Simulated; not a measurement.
# Cl6HfTe4, PBEsol: a self-consistent calculation at fixed positions

Program: an electronic-structure code (development build), plane waves with its own PAW datasets. The cell is strained, with displaced atoms. It was generated, and needn't be a real material.

## Input

Lengths are in Å, energies in eV and positions fractional. Keys for the starting density, mixing and convergence are left out.

```yaml
crystal:
  lattice:
    - [6.913194, 0.053759, 0.019907]
    - [0.693086, 6.657631, -0.028142]
    - [2.022002, 1.949596, 7.307015]
  atoms:
    - { symbol: Cl, position: [0.120082, 0.64079, 0.106584] }
    - { symbol: Cl, position: [0.868965, 0.341653, 0.888325] }
    - { symbol: Hf, position: [0.997381, 0.999398, 0.997423] }
    - { symbol: Cl, position: [0.207861, 0.015951, 0.690875] }
    - { symbol: Cl, position: [0.774116, 0.96024, 0.309292] }
    - { symbol: Cl, position: [0.274302, 0.127367, 0.082191] }
    - { symbol: Cl, position: [0.724245, 0.870301, 0.919826] }
    - { symbol: Te, position: [0.489121, 0.428828, 0.289765] }
    - { symbol: Te, position: [0.500888, 0.566146, 0.725334] }
    - { symbol: Te, position: [0.274666, 0.695468, 0.465905] }
    - { symbol: Te, position: [0.724177, 0.340925, 0.531779] }
kpoints:
  mp_grid: { grid: [3, 3, 3], shift: [0.0, 0.5, 0.0] }
magnetization:
  spin_polarized: false
scf:
  occupations: { method: fermi_dirac }
  lower_state_search: "off"
hamiltonian:
  pseudopotentials: { kind: paw }
  xc: pbesol
total_charge: -2
basis:
  ecutwfc: 420
```

## Result

- Free energy: -49566.6023 eV per cell, -4506.0548 eV per atom (its zero depends on the PAW datasets)
- Energy extrapolated to zero smearing: -49566.5279 eV per cell
- Valence electrons: 134
- k-points at the start of the run: 14
- Spin: not polarised

Electrons near each atom are the smooth valence density's integral over a sphere (radii in Å: Cl 1.28, Hf 1.40, Te 1.40). The spheres may overlap, only waves up to 11 Å⁻¹ are summed, and the values aren't ionic charges.

| Atom | Electrons |
|---|---|
| Cl 1 | 6.26 |
| Cl 2 | 6.29 |
| Hf 3 | 24.10 |
| Cl 4 | 6.27 |
| Cl 5 | 6.24 |
| Cl 6 | 6.24 |
| Cl 7 | 6.26 |
| Te 8 | 14.19 |
| Te 9 | 14.22 |
| Te 10 | 14.16 |
| Te 11 | 14.24 |

Long-wave Fourier components of the smooth valence density, as its integral over the cell times exp(-iG·r), in electrons:

| h k l | d, Å | Re | Im |
|---|---|---|---|
| 0 0 1 | 7.310 | 5.99 | 0.52 |
| 1 0 0 | 6.664 | 0.05 | -0.06 |
| 0 1 0 | 6.438 | -1.10 | 1.69 |
| 1 0 1 | 5.658 | 29.3 | 1.25 |
| 0 1 1 | 5.577 | 34.2 | -1.23 |
| 1 1 1 | 4.842 | 13.2 | 5.15 |
| 1 1 0 | 4.734 | 60.5 | -0.98 |
| 1 -1 0 | 4.533 | 23.9 | -1.58 |
| 1 0 -1 | 4.418 | 39.0 | 0.06 |
| 0 1 -1 | 4.322 | 35.5 | -0.71 |
| 1 -1 -1 | 3.873 | 32.6 | 2.32 |
| 1 -1 1 | 3.833 | 27.6 | 3.45 |
| 0 0 2 | 3.655 | 19.2 | 2.81 |
| 1 0 2 | 3.595 | 24.9 | -0.88 |

This state isn't known to be the ground state.
